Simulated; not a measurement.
# Cu2ZnSnS4, r2SCAN: a self-consistent calculation at fixed positions

Program: an electronic-structure code (development build), plane waves with its own PAW datasets. The cell is strained, with displaced atoms. It was generated, and needn't be a real material.

## Input

Lengths are in Å, energies in eV and positions fractional. Keys for the starting density, mixing and convergence are left out.

```yaml
crystal:
  lattice:
    - [-0.097455, 5.440686, 0.120024]
    - [4.818264, -0.097455, -0.148299]
    - [2.508447, 2.5518, -5.563701]
  atoms:
    - { symbol: Cu, position: [0.964906, 0.039236, 0.99715] }
    - { symbol: Cu, position: [0.73885, 0.242148, 0.501208] }
    - { symbol: Zn, position: [0.272494, 0.720252, 0.491244] }
    - { symbol: Sn, position: [0.514251, 0.573348, 0.993833] }
    - { symbol: S, position: [0.34177, 0.918089, 0.715538] }
    - { symbol: S, position: [0.120687, 0.116819, 0.242847] }
    - { symbol: S, position: [0.842309, 0.470179, 0.743763] }
    - { symbol: S, position: [0.669643, 0.665046, 0.225869] }
kpoints:
  mp_grid: { grid: [4, 4, 3], shift: [0.5, 0.5, 0.0] }
magnetization:
  spin_polarized: false
scf:
  occupations: { method: cold, width: 0.0146 }
  lower_state_search: "off"
hamiltonian:
  pseudopotentials: { kind: paw }
  xc: r2scan
basis:
  ecutwfc: 500
```

## Result

- Free energy: -26252.1312 eV per cell, -3281.5164 eV per atom (its zero depends on the PAW datasets)
- Energy extrapolated to zero smearing: -26252.1312 eV per cell
- Valence electrons: 88
- k-points at the start of the run: 24
- Spin: not polarised

Electrons near each atom are the smooth valence density's integral over a sphere (radii in Å: Cu 1.40, Zn 1.40, Sn 1.40, S 1.32). The spheres may overlap, only waves up to 11 Å⁻¹ are summed, and the values aren't ionic charges.

| Atom | Electrons |
|---|---|
| Cu 1 | 19.07 |
| Cu 2 | 18.70 |
| Zn 3 | 11.60 |
| Sn 4 | 12.69 |
| S 5 | 5.57 |
| S 6 | 5.46 |
| S 7 | 5.68 |
| S 8 | 5.92 |

Long-wave Fourier components of the smooth valence density, as its integral over the cell times exp(-iG·r), in electrons:

| h k l | d, Å | Re | Im |
|---|---|---|---|
| 0 0 1 | 5.539 | 0.67 | 0.27 |
| 1 0 0 | 4.962 | 4.16 | 12.4 |
| 1 0 1 | 4.800 | 8.51 | -2.19 |
| 0 1 1 | 4.506 | 6.98 | 5.93 |
| 0 1 0 | 4.324 | 6.31 | -4.30 |
| 1 -1 0 | 3.668 | -0.31 | 8.79 |
| 1 1 1 | 3.539 | -1.05 | -7.04 |
| 1 -1 -1 | 3.164 | 42.3 | 17.1 |
| 1 0 -1 | 3.115 | 8.91 | -1.01 |
| 0 1 2 | 3.012 | 5.80 | -8.27 |
| 1 1 2 | 3.001 | 44.6 | 9.52 |
| 1 0 2 | 2.996 | 4.02 | 10.1 |
| 1 1 0 | 2.963 | 41.9 | -12.2 |
| 1 -1 1 | 2.963 | 46.7 | -1.00 |

This state isn't known to be the ground state.
